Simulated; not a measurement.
# SnNiHf, PBE: a self-consistent calculation at fixed positions

Program: an electronic-structure code (development build), plane waves with its own PAW datasets. The cell is a known structure type with other elements put in, then strained and with its atoms displaced. It was generated, and needn't be a real material.

## Input

Lengths are in Å, energies in eV and positions fractional. Keys for the starting density, mixing and convergence are left out.

```yaml
crystal:
  lattice:
    - [-0.093325, 3.021942, 2.924112]
    - [2.998576, -0.000831, 2.831618]
    - [3.035345, 2.966217, -0.037601]
  atoms:
    - { symbol: Sn, position: [0.018416, 0.01476, 0.991714] }
    - { symbol: Ni, position: [0.239686, 0.279993, 0.254362] }
    - { symbol: Hf, position: [0.542422, 0.483459, 0.475178] }
kpoints:
  mp_grid: { grid: [5, 5, 5], shift: [0.5, 0.0, 0.0] }
magnetization:
  spin_polarized: false
scf:
  occupations: { method: fermi_dirac }
  lower_state_search: "off"
hamiltonian:
  pseudopotentials: { kind: paw }
  xc: pbe
basis:
  ecutwfc: 420
```

## Result

- Free energy: -27586.6807 eV per cell, -9195.5602 eV per atom (its zero depends on the PAW datasets)
- Energy extrapolated to zero smearing: -27586.6774 eV per cell
- Valence electrons: 58
- k-points at the start of the run: 63
- Spin: not polarised

Electrons near each atom are the smooth valence density's integral over a sphere (radii in Å: Sn 1.40, Ni 1.38, Hf 1.40). The spheres may overlap, only waves up to 11 Å⁻¹ are summed, and the values aren't ionic charges.

| Atom | Electrons |
|---|---|
| Sn 1 | 12.68 |
| Ni 2 | 18.26 |
| Hf 3 | 24.16 |

Long-wave Fourier components of the smooth valence density, as the integral over the cell of the density times exp(-iG·r), in electrons:

| h k l | d, Å | Re | Im |
|---|---|---|---|
| 1 0 0 | 3.537 | -8.23 | -10.7 |
| 0 0 1 | 3.450 | -9.94 | -17.0 |
| 1 1 1 | 3.394 | -7.61 | 13.0 |
| 0 1 0 | 3.392 | -12.4 | -17.0 |
| 0 1 1 | 3.061 | 11.9 | 7.16 |
| 1 0 1 | 2.994 | 11.8 | -2.94 |
| 1 1 0 | 2.894 | 11.2 | -2.72 |
| 1 -1 0 | 2.160 | 28.8 | -2.13 |
| 1 0 -1 | 2.150 | 28.6 | -5.32 |
| 1 1 2 | 2.121 | 29.2 | -0.60 |
| 2 1 1 | 2.100 | 28.4 | -5.87 |
| 0 1 -1 | 2.062 | 28.5 | -3.14 |
| 1 2 1 | 2.059 | 27.8 | -3.66 |
| 1 -1 -1 | 1.868 | -7.72 | 14.6 |

This state isn't known to be the ground state. Spin polarisation was switched off, and a magnetic state may lie much lower.
